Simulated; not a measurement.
# S, r2SCAN: a self-consistent calculation at fixed positions

Program: an electronic-structure code (development build), plane waves with its own PAW datasets. The system is an isolated atom, molecule or cluster in a periodic box.

## Input

Lengths are in Å, energies in eV and positions fractional. Keys for the starting density, mixing and convergence are left out.

```yaml
crystal:
  lattice:
    - [9.142756, 0.0, 0.0]
    - [0.0, 11.853936, 0.0]
    - [0.0, 0.0, 9.027916]
  atoms:
    - { symbol: S, position: [0.138734, 0.533538, 0.13638] }
kpoints:
  mp_grid: { grid: [1, 1, 1], shift: [0.0, 0.0, 0.0] }
magnetization:
  spin_polarized: false
scf:
  occupations: { method: fermi_dirac }
  lower_state_search: "off"
hamiltonian:
  pseudopotentials: { kind: paw }
  xc: r2scan
basis:
  ecutwfc: 500
```

## Result

- Free energy: -901.7069 eV per cell, -901.7069 eV per atom (its zero depends on the PAW datasets)
- Energy extrapolated to zero smearing: -901.5160 eV per cell
- Valence electrons: 6
- k-points at the start of the run: 1
- Spin: not polarised

Electrons near each atom are the smooth valence density's integral over a sphere (radii in Å: S 1.32). The spheres may overlap, only waves up to 11 Å⁻¹ are summed, and the values aren't ionic charges.

| Atom | Electrons |
|---|---|
| S 1 | 4.69 |

Long-wave Fourier components of the smooth valence density, as its integral over the cell times exp(-iG·r), in electrons:

| h k l | d, Å | Re | Im |
|---|---|---|---|
| 0 1 0 | 11.854 | -5.53 | 1.18 |
| 1 0 0 | 9.143 | 3.50 | -4.16 |
| 0 0 1 | 9.028 | 3.55 | -4.10 |
| 1 1 0 | 7.240 | -2.40 | 4.53 |
| 1 -1 0 | 7.240 | -4.05 | 3.15 |
| 0 1 1 | 7.182 | -2.47 | 4.48 |
| 0 1 -1 | 7.182 | -4.08 | -3.08 |
| 1 0 1 | 6.424 | -0.77 | -4.85 |
| 1 0 -1 | 6.424 | 4.92 | -0.07 |
| 0 2 0 | 5.927 | 4.33 | -1.94 |
| 1 1 1 | 5.648 | 1.67 | 4.33 |
| 1 1 -1 | 5.648 | -4.52 | 1.04 |
| 1 -1 1 | 5.648 | -0.24 | 4.63 |
| 1 -1 -1 | 5.648 | -4.55 | -0.90 |

This state isn't known to be the ground state.
